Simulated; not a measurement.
# Pb2F4Sn4, PBE: a self-consistent calculation at fixed positions

Program: an electronic-structure code (development build), plane waves with its own PAW datasets. The cell is a known structure type with other elements put in, then strained and with its atoms displaced. It was generated, and needn't be a real material.

## Input

Lengths are in Å, energies in eV and positions fractional. Keys for the starting density, mixing and convergence are left out.

```yaml
crystal:
  lattice:
    - [4.950104, 4.297013, 0.005097]
    - [4.950753, -4.29776, -0.002597]
    - [0.741415, -0.004844, -5.351751]
  atoms:
    - { symbol: Pb, position: [0.389713, 0.400214, 0.69659] }
    - { symbol: Pb, position: [0.609432, 0.608579, 0.308962] }
    - { symbol: F, position: [0.854962, 0.493721, 0.800488] }
    - { symbol: F, position: [0.500143, 0.143934, 0.19718] }
    - { symbol: F, position: [0.146394, 0.495357, 0.198194] }
    - { symbol: F, position: [0.491723, 0.856906, 0.801182] }
    - { symbol: Sn, position: [0.294615, 0.700081, 0.495937] }
    - { symbol: Sn, position: [0.704798, 0.295008, 0.500251] }
    - { symbol: Sn, position: [0.219592, 0.218969, 0.980863] }
    - { symbol: Sn, position: [0.785233, 0.778212, 0.019681] }
kpoints:
  mp_grid: { grid: [3, 3, 4], shift: [0.5, 0.0, 0.5] }
magnetization:
  spin_polarized: false
scf:
  occupations: { method: gaussian, width: 0.0101 }
  lower_state_search: "off"
hamiltonian:
  pseudopotentials: { kind: paw }
  xc: pbe
basis:
  ecutwfc: 420
```

## Result

- Free energy: -51120.9503 eV per cell, -5112.0950 eV per atom (its zero depends on the PAW datasets)
- Energy extrapolated to zero smearing: -51120.9499 eV per cell
- Valence electrons: 112
- k-points at the start of the run: 18
- Spin: not polarised

Electrons near each atom are the smooth valence density's integral over a sphere (radii in Å: Pb 1.40, F 0.96, Sn 1.40). The spheres may overlap, only waves up to 11 Å⁻¹ are summed, and the values aren't ionic charges.

| Atom | Electrons |
|---|---|
| Pb 1 | 13.28 |
| Pb 2 | 13.27 |
| F 3 | 6.65 |
| F 4 | 6.65 |
| F 5 | 6.66 |
| F 6 | 6.64 |
| Sn 7 | 12.97 |
| Sn 8 | 12.84 |
| Sn 9 | 12.53 |
| Sn 10 | 12.51 |

Long-wave Fourier components of the smooth valence density, as its integral over the cell times exp(-iG·r), in electrons:

| h k l | d, Å | Re | Im |
|---|---|---|---|
| 1 0 0 | 6.464 | -25.4 | -0.51 |
| 0 1 0 | 6.464 | -26.5 | -0.01 |
| 0 0 1 | 5.352 | 0.24 | -0.12 |
| 1 1 0 | 4.904 | -8.71 | -0.03 |
| 0 1 1 | 4.321 | 18.9 | -0.72 |
| 1 0 1 | 4.315 | 18.8 | -0.41 |
| 1 -1 0 | 4.297 | 7.56 | 0.42 |
| 1 0 -1 | 3.953 | 8.46 | -0.39 |
| 0 1 -1 | 3.948 | 8.77 | -0.13 |
| 1 1 1 | 3.891 | -41.5 | 0.74 |
| 1 1 -1 | 3.392 | -42.8 | -0.61 |
| 1 -1 -1 | 3.354 | 22.2 | -0.41 |
| 1 -1 1 | 3.348 | 21.7 | -1.14 |
| 2 0 0 | 3.232 | -18.6 | 1.06 |

This state isn't known to be the ground state.
